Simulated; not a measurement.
# Ca2B4Rh4, PBE: a self-consistent calculation at fixed positions

Program: an electronic-structure code (development build), plane waves with its own PAW datasets. The cell is strained, with displaced atoms. It was generated, and needn't be a real material.

## Input

Lengths are in Å, energies in eV and positions fractional. Keys for the starting density, mixing and convergence are left out.

```yaml
crystal:
  lattice:
    - [-0.02622, 4.720243, 2.945791]
    - [0.125217, -4.74099, 2.978663]
    - [5.498584, -0.076538, -2.872209]
  atoms:
    - { symbol: Ca, position: [0.003083, 0.98088, 0.982444] }
    - { symbol: Ca, position: [0.768831, 0.280176, 0.49885] }
    - { symbol: B, position: [0.339573, 0.672992, 0.981458] }
    - { symbol: B, position: [0.680541, 0.342188, 0.023254] }
    - { symbol: B, position: [0.436464, 0.579394, 0.500554] }
    - { symbol: B, position: [0.064643, 0.901775, 0.494381] }
    - { symbol: Rh, position: [0.363476, 0.368092, 0.729201] }
    - { symbol: Rh, position: [0.648246, 0.645474, 0.279116] }
    - { symbol: Rh, position: [0.370881, 0.89405, 0.752112] }
    - { symbol: Rh, position: [0.077869, 0.603385, 0.244734] }
kpoints:
  mp_grid: { grid: [4, 4, 3], shift: [0.5, 0.0, 0.0] }
magnetization:
  spin_polarized: false
scf:
  occupations: { method: fermi_dirac }
  lower_state_search: "off"
hamiltonian:
  pseudopotentials: { kind: paw }
  xc: pbe
basis:
  ecutwfc: 420
```

## Result

- Free energy: -29873.5286 eV per cell, -2987.3529 eV per atom (its zero depends on the PAW datasets)
- Energy extrapolated to zero smearing: -29873.4873 eV per cell
- Valence electrons: 100
- k-points at the start of the run: 24
- Spin: not polarised

Electrons near each atom are the smooth valence density's integral over a sphere (radii in Å: Ca 1.40, B 1.15, Rh 1.40). The spheres may overlap, only waves up to 11 Å⁻¹ are summed, and the values aren't ionic charges.

| Atom | Electrons |
|---|---|
| Ca 1 | 8.41 |
| Ca 2 | 8.45 |
| B 3 | 2.74 |
| B 4 | 3.02 |
| B 5 | 2.91 |
| B 6 | 3.17 |
| Rh 7 | 16.56 |
| Rh 8 | 16.75 |
| Rh 9 | 16.61 |
| Rh 10 | 16.70 |

Long-wave Fourier components of the smooth valence density, as its integral over the cell times exp(-iG·r), in electrons:

| h k l | d, Å | Re | Im |
|---|---|---|---|
| 0 0 1 | 5.544 | -4.02 | 0.81 |
| 1 -1 0 | 4.729 | 0.50 | -5.85 |
| 0 1 0 | 4.662 | -14.3 | 13.7 |
| 1 0 0 | 4.581 | -8.28 | -10.2 |
| 1 0 -1 | 4.543 | -17.9 | 15.1 |
| 0 1 -1 | 4.508 | -10.7 | -15.8 |
| 1 -1 -1 | 3.655 | 5.60 | -1.23 |
| 1 -1 1 | 3.543 | 3.34 | 0.43 |
| 0 1 1 | 3.045 | 23.1 | 21.6 |
| 1 0 1 | 2.989 | 25.4 | -22.2 |
| 1 1 -1 | 2.961 | 1.08 | -3.14 |
| 1 0 -2 | 2.958 | 20.0 | 16.8 |
| 0 1 -2 | 2.917 | 21.2 | -18.0 |
| 0 0 2 | 2.772 | -23.7 | 1.87 |

This state isn't known to be the ground state.
